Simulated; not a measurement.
# CMgAs, r2SCAN: a self-consistent calculation at fixed positions

Program: an electronic-structure code (development build), plane waves with its own PAW datasets. The cell is a known structure type with other elements put in, then strained and with its atoms displaced. It was generated, and needn't be a real material.

## Input

Lengths are in Å, energies in eV and positions fractional. Keys for the starting density, mixing and convergence are left out.

```yaml
crystal:
  lattice:
    - [-0.004764, 2.802474, 2.820772]
    - [2.750162, -0.038018, 2.854026]
    - [2.757289, 2.842855, -0.045145]
  atoms:
    - { symbol: C, position: [0.254735, 0.28182, 0.192726] }
    - { symbol: Mg, position: [0.963523, 0.943815, 0.108511] }
    - { symbol: As, position: [0.44768, 0.5111, 0.414897] }
kpoints:
  mp_grid: { grid: [6, 6, 6], shift: [0.5, 0.5, 0.0] }
magnetization:
  spin_polarized: false
scf:
  occupations: { method: fermi_dirac, width: 0.0637 }
  lower_state_search: "off"
hamiltonian:
  pseudopotentials: { kind: paw }
  xc: r2scan
basis:
  ecutwfc: 500
```

## Result

- Free energy: -7038.8110 eV per cell, -2346.2703 eV per atom (its zero depends on the PAW datasets)
- Energy extrapolated to zero smearing: -7038.8037 eV per cell
- Valence electrons: 29
- k-points at the start of the run: 108
- Spin: not polarised

Electrons near each atom are the smooth valence density's integral over a sphere (radii in Å: C 1.06, Mg 1.40, As 1.40). The spheres may overlap, only waves up to 11 Å⁻¹ are summed, and the values aren't ionic charges.

| Atom | Electrons |
|---|---|
| C 1 | 3.54 |
| Mg 2 | 9.37 |
| As 3 | 14.25 |

Long-wave Fourier components of the smooth valence density, as its integral over the cell times exp(-iG·r), in electrons:

| h k l | d, Å | Re | Im |
|---|---|---|---|
| 0 0 1 | 3.289 | -2.52 | -12.6 |
| 0 1 0 | 3.277 | -4.24 | 0.77 |
| 1 0 0 | 3.228 | -2.91 | -4.27 |
| 1 1 1 | 3.221 | -0.49 | -5.76 |
| 1 1 0 | 2.859 | 13.0 | 6.84 |
| 1 0 1 | 2.841 | 10.4 | 3.57 |
| 0 1 1 | 2.756 | 12.8 | 1.68 |
| 0 1 -1 | 2.043 | 9.97 | 0.25 |
| 1 0 -1 | 1.988 | 11.5 | 2.69 |
| 2 1 1 | 1.988 | 9.83 | 7.25 |
| 1 2 1 | 1.980 | 11.9 | 6.04 |
| 1 1 2 | 1.979 | 6.71 | 3.36 |
| 1 -1 0 | 1.977 | 13.1 | 2.19 |
| 1 1 -1 | 1.732 | -4.76 | 6.12 |

This state isn't known to be the ground state.
